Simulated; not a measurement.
# Pt3Sb4Fe4, PBE: a self-consistent calculation at fixed positions

Program: an electronic-structure code (development build), plane waves with its own PAW datasets. The cell is a crystal's, with a point defect. It was generated, and needn't be a real material.

## Input

Lengths are in Å, energies in eV and positions fractional. Keys for the starting density, mixing and convergence are left out.

```yaml
crystal:
  lattice:
    - [6.382761, -0.03255, -0.002574]
    - [-0.03255, 6.35454, -0.064693]
    - [-0.002574, -0.064693, 6.156836]
  atoms:
    - { symbol: Pt, position: [0.011895, 0.99007, 0.988837] }
    - { symbol: Pt, position: [0.483889, 0.500936, 0.995947] }
    - { symbol: Pt, position: [0.009691, 0.491093, 0.505772] }
    - { symbol: Sb, position: [0.378147, 0.367776, 0.364242] }
    - { symbol: Sb, position: [0.127192, 0.629804, 0.882724] }
    - { symbol: Sb, position: [0.877931, 0.128655, 0.611675] }
    - { symbol: Sb, position: [0.628532, 0.864276, 0.127961] }
    - { symbol: Fe, position: [0.621139, 0.622792, 0.629229] }
    - { symbol: Fe, position: [0.869699, 0.387181, 0.130504] }
    - { symbol: Fe, position: [0.132082, 0.881634, 0.375405] }
    - { symbol: Fe, position: [0.386849, 0.114703, 0.856666] }
kpoints:
  mp_grid: { grid: [3, 3, 3], shift: [0.0, 0.5, 0.5] }
magnetization:
  spin_polarized: false
scf:
  occupations: { method: gaussian, width: 0.0337 }
  lower_state_search: "off"
hamiltonian:
  pseudopotentials: { kind: paw }
  xc: pbe
basis:
  ecutwfc: 420
```

## Result

- Free energy: -81418.5400 eV per cell, -7401.6855 eV per atom (its zero depends on the PAW datasets)
- Energy extrapolated to zero smearing: -81418.5278 eV per cell
- Valence electrons: 178
- k-points at the start of the run: 14
- Spin: not polarised

Electrons near each atom are the smooth valence density's integral over a sphere (radii in Å: Pt 1.40, Sb 1.40, Fe 1.40). The spheres may overlap, only waves up to 11 Å⁻¹ are summed, and the values aren't ionic charges.

| Atom | Electrons |
|---|---|
| Pt 1 | 17.10 |
| Pt 2 | 17.20 |
| Pt 3 | 17.14 |
| Sb 4 | 13.07 |
| Sb 5 | 13.25 |
| Sb 6 | 13.06 |
| Sb 7 | 13.00 |
| Fe 8 | 15.15 |
| Fe 9 | 15.24 |
| Fe 10 | 15.15 |
| Fe 11 | 15.11 |

Long-wave Fourier components of the smooth valence density, as its integral over the cell times exp(-iG·r), in electrons:

| h k l | d, Å | Re | Im |
|---|---|---|---|
| 1 0 0 | 6.383 | 14.3 | -3.26 |
| 0 1 0 | 6.353 | -15.9 | 1.37 |
| 0 0 1 | 6.156 | 14.6 | 1.14 |
| 1 -1 0 | 4.526 | 13.3 | -5.17 |
| 1 1 0 | 4.480 | 14.2 | -4.96 |
| 0 1 -1 | 4.467 | 11.7 | -0.53 |
| 1 0 -1 | 4.433 | -15.2 | 3.77 |
| 1 0 1 | 4.429 | -13.5 | -5.62 |
| 0 1 1 | 4.376 | 11.1 | 2.81 |
| 1 -1 1 | 3.671 | 6.01 | 0.26 |
| 1 1 -1 | 3.649 | 6.29 | 5.42 |
| 1 -1 -1 | 3.622 | 5.57 | -4.58 |
| 1 1 1 | 3.596 | 5.77 | -0.04 |
| 2 0 0 | 3.191 | 34.7 | -0.87 |

This state isn't known to be the ground state.
